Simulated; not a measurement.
# F11Al2Ga2, r2SCAN: a self-consistent calculation at fixed positions

Program: an electronic-structure code (development build), plane waves with its own PAW datasets. The cell is a crystal's, with a point defect. It was generated, and needn't be a real material.

## Input

Lengths are in Å, energies in eV and positions fractional. Keys for the starting density, mixing and convergence are left out.

```yaml
crystal:
  lattice:
    - [3.176806, 4.352803, 4.322462]
    - [3.181357, -4.590078, 4.565252]
    - [2.572565, 0.1158, -4.539941]
  atoms:
    - { symbol: F, position: [0.461441, 0.78629, 0.902567] }
    - { symbol: F, position: [0.240018, 0.546297, 0.067709] }
    - { symbol: F, position: [0.562777, 0.208755, 0.057682] }
    - { symbol: Al, position: [0.18268, 0.230849, 0.396358] }
    - { symbol: Al, position: [0.787232, 0.799911, 0.654394] }
    - { symbol: Ga, position: [0.171341, 0.8046, 0.975752] }
    - { symbol: Ga, position: [0.802528, 0.224848, 0.051248] }
    - { symbol: F, position: [0.298037, 0.998067, 0.510269] }
    - { symbol: F, position: [0.059837, 0.721195, 0.549655] }
    - { symbol: F, position: [0.689301, 0.029747, 0.533498] }
    - { symbol: F, position: [0.948909, 0.287267, 0.438012] }
    - { symbol: F, position: [0.353931, 0.382108, 0.528941] }
    - { symbol: F, position: [0.637792, 0.628189, 0.482067] }
    - { symbol: F, position: [0.150348, 0.168103, 0.012315] }
    - { symbol: F, position: [0.854759, 0.843028, 0.020764] }
kpoints:
  mp_grid: { grid: [3, 3, 4], shift: [0.0, 0.5, 0.5] }
magnetization:
  spin_polarized: false
scf:
  occupations: { method: gaussian, width: 0.0648 }
  lower_state_search: "off"
hamiltonian:
  pseudopotentials: { kind: paw }
  xc: r2scan
basis:
  ecutwfc: 500
```

## Result

- Free energy: -17573.5765 eV per cell, -1171.5718 eV per atom (its zero depends on the PAW datasets)
- Energy extrapolated to zero smearing: -17573.5695 eV per cell
- Valence electrons: 109
- k-points at the start of the run: 18
- Spin: not polarised

Electrons near each atom are the smooth valence density's integral over a sphere (radii in Å: F 0.96, Al 1.40, Ga 1.40). The spheres may overlap, only waves up to 11 Å⁻¹ are summed, and the values aren't ionic charges.

| Atom | Electrons |
|---|---|
| F 1 | 6.61 |
| F 2 | 6.61 |
| F 3 | 6.73 |
| Al 4 | 4.77 |
| Al 5 | 3.99 |
| Ga 6 | 11.70 |
| Ga 7 | 12.56 |
| F 8 | 6.66 |
| F 9 | 6.67 |
| F 10 | 6.67 |
| F 11 | 6.82 |
| F 12 | 6.80 |
| F 13 | 6.79 |
| F 14 | 6.68 |
| F 15 | 6.73 |

Long-wave Fourier components of the smooth valence density, as its integral over the cell times exp(-iG·r), in electrons:

| h k l | d, Å | Re | Im |
|---|---|---|---|
| 0 1 0 | 6.728 | 11.2 | 0.40 |
| 1 0 0 | 6.547 | 5.25 | -5.97 |
| 1 1 0 | 4.955 | 14.3 | 6.40 |
| 0 0 1 | 4.732 | 11.3 | -2.29 |
| 0 1 -1 | 4.592 | 21.3 | -2.44 |
| 1 1 -1 | 4.492 | 21.2 | 8.87 |
| 1 -1 0 | 4.467 | -9.79 | 4.65 |
| 1 0 -1 | 4.407 | 1.45 | 0.51 |
| 1 0 1 | 3.440 | 10.2 | -7.15 |
| 0 1 1 | 3.409 | -5.03 | 4.67 |
| 0 2 0 | 3.364 | -26.8 | -1.55 |
| 1 2 -1 | 3.300 | 6.04 | -9.01 |
| 1 -1 1 | 3.298 | -8.83 | 3.58 |
| 2 0 0 | 3.273 | -15.4 | -5.48 |

This state isn't known to be the ground state.
